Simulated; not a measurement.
# Si2Se4, PBE: a self-consistent calculation at fixed positions

Program: an electronic-structure code (development build), plane waves with its own PAW datasets. The cell is strained, with displaced atoms. It was generated, and needn't be a real material.

## Input

Lengths are in Å, energies in eV and positions fractional. Keys for the starting density, mixing and convergence are left out.

```yaml
crystal:
  lattice:
    - [-0.073285, -0.011856, 5.721655]
    - [4.634553, -2.915354, 2.806351]
    - [4.738397, 2.964615, -2.927457]
  atoms:
    - { symbol: Si, position: [0.223333, 0.034365, 0.999562] }
    - { symbol: Si, position: [0.777098, 0.979323, 0.029214] }
    - { symbol: Se, position: [0.23651, 0.907137, 0.344372] }
    - { symbol: Se, position: [0.763613, 0.116636, 0.647632] }
    - { symbol: Se, position: [0.296887, 0.351852, 0.903301] }
    - { symbol: Se, position: [0.712371, 0.690346, 0.09043] }
kpoints:
  mp_grid: { grid: [5, 4, 4], shift: [0.0, 0.0, 0.5] }
magnetization:
  spin_polarized: false
scf:
  occupations: { method: fermi_dirac, width: 0.0727 }
  lower_state_search: "off"
hamiltonian:
  pseudopotentials: { kind: paw }
  xc: pbe
basis:
  ecutwfc: 420
```

## Result

- Free energy: -23149.4474 eV per cell, -3858.2412 eV per atom (its zero depends on the PAW datasets)
- Energy extrapolated to zero smearing: -23149.4474 eV per cell
- Valence electrons: 72
- k-points at the start of the run: 40
- Spin: not polarised

Electrons near each atom are the smooth valence density's integral over a sphere (radii in Å: Si 1.40, Se 1.40). The spheres may overlap, only waves up to 11 Å⁻¹ are summed, and the values aren't ionic charges.

| Atom | Electrons |
|---|---|
| Si 1 | 3.90 |
| Si 2 | 4.19 |
| Se 3 | 15.28 |
| Se 4 | 15.11 |
| Se 5 | 15.19 |
| Se 6 | 15.38 |

Long-wave Fourier components of the smooth valence density, as its integral over the cell times exp(-iG·r), in electrons:

| h k l | d, Å | Re | Im |
|---|---|---|---|
| 0 0 1 | 4.997 | 11.7 | -0.35 |
| 0 1 0 | 4.950 | 13.1 | -0.10 |
| 1 0 -1 | 4.939 | 0.59 | 0.49 |
| 1 1 0 | 4.827 | -0.91 | 1.79 |
| 0 1 1 | 4.685 | 7.81 | -0.85 |
| 1 1 -1 | 4.104 | -0.33 | 0.44 |
| 1 0 0 | 4.088 | -3.87 | 0.22 |
| 1 0 -2 | 3.127 | -43.8 | 2.62 |
| 1 -1 -1 | 3.097 | 43.5 | 2.93 |
| 1 1 1 | 3.063 | -43.2 | 4.17 |
| 1 2 0 | 3.049 | 41.2 | -9.33 |
| 0 1 -1 | 2.934 | -37.2 | 4.99 |
| 2 1 -1 | 2.860 | 40.1 | -6.70 |
| 1 -1 -2 | 2.772 | -0.16 | 0.62 |

This state isn't known to be the ground state.
